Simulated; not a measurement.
# Hg3Mn3Pb6Li6, a composed functional: a self-consistent calculation at fixed positions

Program: an electronic-structure code (development build), plane waves with its own PAW datasets. The cell is a stack of two films. It was generated, and needn't be a real material.

## Input

Lengths are in Å, energies in eV and positions fractional. Keys for the starting density, mixing and convergence are left out.

```yaml
crystal:
  lattice:
    - [3.46539, -0.002826, -0.001027]
    - [0.002837, -3.481625, 0.00303]
    - [-0.009798, -0.028807, 32.950746]
  atoms:
    - { symbol: Hg, position: [0.822162, 0.697264, 0.024342] }
    - { symbol: Hg, position: [0.809872, 0.699224, 0.118961] }
    - { symbol: Hg, position: [0.830483, 0.698916, 0.214229] }
    - { symbol: Mn, position: [0.338415, 0.20858, 0.06985] }
    - { symbol: Mn, position: [0.354653, 0.213456, 0.165083] }
    - { symbol: Mn, position: [0.337362, 0.207798, 0.257982] }
    - { symbol: Pb, position: [0.264266, 0.688632, 0.374382] }
    - { symbol: Pb, position: [0.266106, 0.712335, 0.492756] }
    - { symbol: Pb, position: [0.276353, 0.703398, 0.603474] }
    - { symbol: Pb, position: [0.260934, 0.693032, 0.721086] }
    - { symbol: Pb, position: [0.275297, 0.697852, 0.83867] }
    - { symbol: Pb, position: [0.253773, 0.682371, 0.950175] }
    - { symbol: Li, position: [0.700618, 0.184735, 0.315699] }
    - { symbol: Li, position: [0.743278, 0.179509, 0.434104] }
    - { symbol: Li, position: [0.781028, 0.213318, 0.544505] }
    - { symbol: Li, position: [0.795179, 0.18616, 0.662628] }
    - { symbol: Li, position: [0.745209, 0.186275, 0.780337] }
    - { symbol: Li, position: [0.754503, 0.220931, 0.892202] }
kpoints:
  mp_grid: { grid: [5, 5, 1], shift: [0.5, 0.5, 0.5] }
magnetization:
  spin_polarized: false
scf:
  occupations: { method: fermi_dirac }
  lower_state_search: "off"
hamiltonian:
  pseudopotentials: { kind: paw }
  xc: { exchange: pbe, correlation: pbe }
basis:
  ecutwfc: 420
```

## Result

- Free energy: -125798.1421 eV per cell, -6988.7857 eV per atom (its zero depends on the PAW datasets)
- Energy extrapolated to zero smearing: -125797.7448 eV per cell
- Valence electrons: 207
- k-points at the start of the run: 13
- Spin: not polarised

Electrons near each atom are the smooth valence density's integral over a sphere (radii in Å: Hg 1.40, Mn 1.40, Pb 1.40, Li 1.40). The spheres may overlap, only waves up to 11 Å⁻¹ are summed, and the values aren't ionic charges.

| Atom | Electrons |
|---|---|
| Hg 1 | 18.61 |
| Hg 2 | 18.62 |
| Hg 3 | 18.62 |
| Mn 4 | 14.04 |
| Mn 5 | 14.05 |
| Mn 6 | 14.02 |
| Pb 7 | 12.00 |
| Pb 8 | 12.04 |
| Pb 9 | 12.01 |
| Pb 10 | 12.01 |
| Pb 11 | 12.04 |
| Pb 12 | 12.01 |
| Li 13 | 2.71 |
| Li 14 | 2.55 |
| Li 15 | 2.63 |
| Li 16 | 2.56 |
| Li 17 | 2.56 |
| Li 18 | 2.63 |

Long-wave Fourier components of the smooth valence density, as its integral over the cell times exp(-iG·r), in electrons:

| h k l | d, Å | Re | Im |
|---|---|---|---|
| 0 0 1 | 32.951 | 37.0 | -38.2 |
| 0 0 2 | 16.475 | -1.40 | -35.7 |
| 0 0 3 | 10.984 | -12.8 | -6.01 |
| 0 0 4 | 8.238 | 5.43 | 1.29 |
| 0 0 5 | 6.590 | 9.56 | -9.58 |
| 0 0 6 | 5.492 | -3.18 | -16.2 |
| 0 0 7 | 4.707 | -6.30 | 5.27 |
| 0 0 8 | 4.119 | 20.6 | 23.6 |
| 0 0 9 | 3.661 | -33.8 | -22.2 |
| 0 1 0 | 3.482 | -18.0 | 44.4 |
| 1 0 0 | 3.465 | -5.71 | -29.8 |
| 0 1 1 | 3.463 | -18.9 | 0.61 |
| 0 1 -1 | 3.462 | 10.0 | 7.07 |
| 1 0 -1 | 3.447 | -11.2 | 16.0 |

This state isn't known to be the ground state.
